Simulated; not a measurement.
# Br6B2, r2SCAN: a self-consistent calculation at fixed positions

Program: an electronic-structure code (development build), plane waves with its own PAW datasets. The cell is a slab in vacuum. It was generated, and needn't be a real material.

## Input

Lengths are in Å, energies in eV and positions fractional. Keys for the starting density, mixing and convergence are left out.

```yaml
crystal:
  lattice:
    - [6.259172, 0.0, 0.0]
    - [1.126982, 7.008368, 0.0]
    - [0.0, 0.0, 21.34945977]
  atoms:
    - { symbol: Br, position: [0.029242, 0.768241, 0.39813654] }
    - { symbol: Br, position: [0.283876, 0.381097, 0.52057727] }
    - { symbol: Br, position: [0.053099, 0.940753, 0.55966081] }
    - { symbol: Br, position: [0.790013, 0.229914, 0.43530184] }
    - { symbol: Br, position: [0.764856, 0.429035, 0.59884177] }
    - { symbol: Br, position: [0.543477, 0.871778, 0.49011621] }
    - { symbol: B, position: [0.360737, 0.835156, 0.57252931] }
    - { symbol: B, position: [0.427911, 0.540263, 0.60186346] }
kpoints:
  mp_grid: { grid: [3, 3, 1], shift: [0.0, 0.5, 0.0] }
magnetization:
  spin_polarized: false
scf:
  occupations: { method: cold, width: 0.1822 }
  lower_state_search: "off"
hamiltonian:
  pseudopotentials: { kind: paw }
  xc: r2scan
efield:
  axis: 3
  dipole_correction: true
basis:
  ecutwfc: 500
```

## Result

- Free energy: -17065.9025 eV per cell, -2133.2378 eV per atom (its zero depends on the PAW datasets)
- Energy extrapolated to zero smearing: -17065.9106 eV per cell
- Valence electrons: 48
- k-points at the start of the run: 5
- Spin: not polarised

Electrons near each atom are the smooth valence density's integral over a sphere (radii in Å: Br 1.40, B 1.15). The spheres may overlap, only waves up to 11 Å⁻¹ are summed, and the values aren't ionic charges.

| Atom | Electrons |
|---|---|
| Br 1 | 5.75 |
| Br 2 | 5.91 |
| Br 3 | 6.10 |
| Br 4 | 5.76 |
| Br 5 | 6.01 |
| Br 6 | 5.97 |
| B 7 | 2.41 |
| B 8 | 2.16 |

Long-wave Fourier components of the smooth valence density, as its integral over the cell times exp(-iG·r), in electrons:

| h k l | d, Å | Re | Im |
|---|---|---|---|
| 0 0 1 | 21.349 | -42.5 | 3.10 |
| 0 0 2 | 10.675 | 28.5 | -5.22 |
| 0 0 3 | 7.117 | -11.9 | 5.82 |
| 0 1 0 | 7.008 | 0.19 | 2.60 |
| 0 1 1 | 6.659 | 0.39 | -5.31 |
| 0 1 -1 | 6.659 | -2.30 | 1.53 |
| 1 0 0 | 6.180 | 2.72 | 1.51 |
| 1 0 1 | 5.936 | -0.50 | -3.91 |
| 1 0 -1 | 5.936 | -2.61 | 2.51 |
| 0 1 2 | 5.859 | 1.21 | 5.24 |
| 0 1 -2 | 5.859 | 4.19 | -4.84 |
| 1 0 2 | 5.348 | -3.96 | 3.31 |
| 1 0 -2 | 5.348 | 1.27 | -5.87 |
| 0 0 4 | 5.337 | -1.06 | -5.03 |

This state isn't known to be the ground state.
